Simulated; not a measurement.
# K4F10Sb2, PBE: a self-consistent calculation at fixed positions

Program: an electronic-structure code (development build), plane waves with its own PAW datasets. The cell is disordered. It was generated, and needn't be a real material.

## Input

Lengths are in Å, energies in eV and positions fractional. Keys for the starting density, mixing and convergence are left out.

```yaml
crystal:
  lattice:
    - [6.102879, -0.90295, 1.35707]
    - [-0.865576, 6.808047, -0.921435]
    - [-0.508747, 0.747533, 6.968303]
  atoms:
    - { symbol: K, position: [0.39719, 0.02559, 0.870116] }
    - { symbol: K, position: [0.912666, 0.276866, 0.574819] }
    - { symbol: F, position: [0.948162, 0.394202, 0.146905] }
    - { symbol: F, position: [0.791963, 0.373967, 0.94436] }
    - { symbol: F, position: [0.985144, 0.769546, 0.842735] }
    - { symbol: F, position: [0.880518, 0.839937, 0.641773] }
    - { symbol: F, position: [0.149185, 0.004418, 0.57921] }
    - { symbol: F, position: [0.802552, 0.899148, 0.421831] }
    - { symbol: F, position: [0.692049, 0.977873, 0.22713] }
    - { symbol: F, position: [0.103621, 0.299749, 0.906066] }
    - { symbol: F, position: [0.695194, 0.375835, 0.297176] }
    - { symbol: F, position: [0.971716, 0.032964, 0.851238] }
    - { symbol: K, position: [0.280038, 0.70152, 0.289939] }
    - { symbol: K, position: [0.486926, 0.544333, 0.708332] }
    - { symbol: Sb, position: [0.330024, 0.185679, 0.305157] }
    - { symbol: Sb, position: [0.787929, 0.686076, 0.143623] }
kpoints:
  mp_grid: { grid: [3, 3, 3], shift: [0.0, 0.0, 0.5] }
magnetization:
  spin_polarized: false
scf:
  occupations: { method: fermi_dirac }
  lower_state_search: "off"
hamiltonian:
  pseudopotentials: { kind: paw }
  xc: pbe
basis:
  ecutwfc: 420
```

## Result

- Free energy: -27189.2565 eV per cell, -1699.3285 eV per atom (its zero depends on the PAW datasets)
- Energy extrapolated to zero smearing: -27189.1081 eV per cell
- Valence electrons: 136
- k-points at the start of the run: 14
- Spin: not polarised

Electrons near each atom are the smooth valence density's integral over a sphere (radii in Å: K 1.40, F 0.96, Sb 1.40). The spheres may overlap, only waves up to 11 Å⁻¹ are summed, and the values aren't ionic charges.

| Atom | Electrons |
|---|---|
| K 1 | 7.84 |
| K 2 | 7.86 |
| F 3 | 6.61 |
| F 4 | 6.63 |
| F 5 | 6.63 |
| F 6 | 6.61 |
| F 7 | 6.64 |
| F 8 | 6.61 |
| F 9 | 6.63 |
| F 10 | 6.55 |
| F 11 | 6.66 |
| F 12 | 6.57 |
| K 13 | 7.87 |
| K 14 | 7.82 |
| Sb 15 | 12.86 |
| Sb 16 | 12.77 |

Long-wave Fourier components of the smooth valence density, as the integral over the cell of the density times exp(-iG·r), in electrons:

| h k l | d, Å | Re | Im |
|---|---|---|---|
| 0 0 1 | 6.968 | 5.02 | -9.83 |
| 0 1 0 | 6.626 | 9.55 | -4.10 |
| 1 0 0 | 5.996 | 21.5 | 16.8 |
| 1 -1 0 | 5.271 | 17.2 | -12.1 |
| 1 0 1 | 4.863 | 14.1 | 21.3 |
| 0 1 1 | 4.849 | -12.8 | 6.89 |
| 0 1 -1 | 4.755 | -9.94 | -8.39 |
| 1 -1 1 | 4.414 | -13.2 | 6.47 |
| 1 0 -1 | 4.282 | -2.62 | -7.65 |
| 1 -1 -1 | 4.020 | -7.55 | -14.2 |
| 1 1 0 | 3.917 | -8.03 | -8.32 |
| 1 1 1 | 3.562 | -9.15 | 10.8 |
| 0 0 2 | 3.484 | -21.0 | 8.20 |
| 1 -2 0 | 3.338 | 11.6 | -17.9 |

This state isn't known to be the ground state.
